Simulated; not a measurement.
# O3SrHf, PBE: a self-consistent calculation at fixed positions

Program: an electronic-structure code (development build), plane waves with its own PAW datasets. The cell is strained, with displaced atoms. It was generated, and needn't be a real material.

## Input

Lengths are in Å, energies in eV and positions fractional. Keys for the starting density, mixing and convergence are left out.

```yaml
crystal:
  lattice:
    - [4.132591, 0.001966, 0.004571]
    - [0.001966, 4.139693, 0.001789]
    - [0.004571, 0.001789, 4.089397]
  atoms:
    - { symbol: O, position: [0.501902, 0.995681, 0.00939] }
    - { symbol: O, position: [0.997817, 0.498244, 0.986888] }
    - { symbol: O, position: [0.999404, 0.003267, 0.506641] }
    - { symbol: Sr, position: [0.480708, 0.487136, 0.503053] }
    - { symbol: Hf, position: [0.994635, 0.012048, 0.00415] }
kpoints:
  mp_grid: { grid: [4, 4, 5], shift: [0.5, 0.5, 0.5] }
magnetization:
  spin_polarized: false
scf:
  occupations: { method: fermi_dirac }
  lower_state_search: "off"
hamiltonian:
  pseudopotentials: { kind: paw }
  xc: pbe
basis:
  ecutwfc: 420
```

## Result

- Free energy: -20976.8845 eV per cell, -4195.3769 eV per atom (its zero depends on the PAW datasets)
- Energy extrapolated to zero smearing: -20976.8845 eV per cell
- Valence electrons: 54
- k-points at the start of the run: 40
- Spin: not polarised

Electrons near each atom are the smooth valence density's integral over a sphere (radii in Å: O 0.95, Sr 1.40, Hf 1.40). The spheres may overlap, only waves up to 11 Å⁻¹ are summed, and the values aren't ionic charges.

| Atom | Electrons |
|---|---|
| O 1 | 5.75 |
| O 2 | 5.75 |
| O 3 | 5.77 |
| Sr 4 | 7.97 |
| Hf 5 | 24.62 |

Long-wave Fourier components of the smooth valence density, as the integral over the cell of the density times exp(-iG·r), in electrons:

| h k l | d, Å | Re | Im |
|---|---|---|---|
| 0 1 0 | 4.140 | 19.4 | -2.09 |
| 1 0 0 | 4.133 | 19.5 | 0.08 |
| 0 0 1 | 4.089 | 19.4 | -0.06 |
| 1 1 0 | 2.926 | 17.0 | -0.07 |
| 1 -1 0 | 2.923 | 17.0 | 2.33 |
| 0 1 1 | 2.910 | 16.9 | -1.75 |
| 1 0 1 | 2.910 | 17.0 | 1.51 |
| 0 1 -1 | 2.908 | 16.9 | 0.21 |
| 1 0 -1 | 2.904 | 16.9 | 0.92 |
| 1 1 1 | 2.382 | 0.00 | -1.62 |
| 1 -1 1 | 2.379 | -0.06 | 1.26 |
| 1 1 -1 | 2.377 | 0.06 | -1.12 |
| 1 -1 -1 | 2.377 | -0.14 | 1.76 |
| 0 2 0 | 2.070 | 24.6 | -1.39 |

This state isn't known to be the ground state.
